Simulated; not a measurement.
# Pt4La2, r2SCAN with spin-orbit coupling: a self-consistent calculation at fixed positions

Program: an electronic-structure code (development build), plane waves with its own PAW datasets. The cell is a known structure type with other elements put in, at an estimated volume. It was generated, and needn't be a real material.

## Input

Lengths are in Å, energies in eV and positions fractional. Keys for the starting density, mixing and convergence are left out.

```yaml
crystal:
  lattice:
    - [0.0, 3.960948, 3.960948]
    - [3.960948, 0.0, 3.960948]
    - [3.960948, 3.960948, 0.0]
  atoms:
    - { symbol: Pt, position: [0.625, 0.625, 0.625] }
    - { symbol: Pt, position: [0.125, 0.625, 0.625] }
    - { symbol: Pt, position: [0.625, 0.625, 0.125] }
    - { symbol: Pt, position: [0.625, 0.125, 0.625] }
    - { symbol: La, position: [0.0, 0.0, 0.0] }
    - { symbol: La, position: [0.25, 0.25, 0.25] }
kpoints:
  mp_grid: { grid: [4, 4, 4], shift: [0.0, 0.0, 0.0] }
magnetization:
  noncollinear: true
  spin_orbit: true
scf:
  occupations: { method: fermi_dirac, width: 0.0456 }
hamiltonian:
  pseudopotentials: { kind: paw_fr }
  xc: r2scan
basis:
  ecutwfc: 500
```

## Result

- Free energy: -62555.6981 eV per cell, -10425.9497 eV per atom (its zero depends on the PAW datasets)
- Energy extrapolated to zero smearing: -62555.6802 eV per cell
- Valence electrons: 94
- k-points at the start of the run: 8
- Spin: spinor wavefunctions, with every site's spin moment under 0.01 μB

Electrons near each atom are the smooth valence density's integral over a sphere (radii in Å: Pt 1.40, La 1.40). The spheres may overlap, only waves up to 11 Å⁻¹ are summed, and the values aren't ionic charges.

| Atom | Electrons |
|---|---|
| Pt 1 | 17.01 |
| Pt 2 | 17.01 |
| Pt 3 | 17.01 |
| Pt 4 | 17.01 |
| La 5 | 8.22 |
| La 6 | 8.22 |

Long-wave Fourier components of the smooth valence density, as its integral over the cell times exp(-iG·r), in electrons:

| h k l | d, Å | Re | Im |
|---|---|---|---|
| 0 0 1 | 4.574 | -13.6 | 13.6 |
| 0 1 0 | 4.574 | -13.6 | 13.6 |
| 1 0 0 | 4.574 | -13.6 | 13.6 |
| 1 1 1 | 4.574 | -13.6 | -13.6 |
| 0 1 -1 | 2.801 | 6.83 | 0.00 |
| 1 0 -1 | 2.801 | 6.83 | 0.00 |
| 1 1 2 | 2.801 | 6.83 | 0.00 |
| 1 -1 0 | 2.801 | 6.83 | 0.00 |
| 1 2 1 | 2.801 | 6.83 | 0.00 |
| 2 1 1 | 2.801 | 6.83 | 0.00 |
| 0 1 2 | 2.389 | 14.4 | 14.4 |
| 0 2 1 | 2.389 | 14.4 | 14.4 |
| 1 0 2 | 2.389 | 14.4 | 14.4 |
| 1 1 -1 | 2.389 | 14.4 | -14.4 |

This state isn't known to be the ground state.
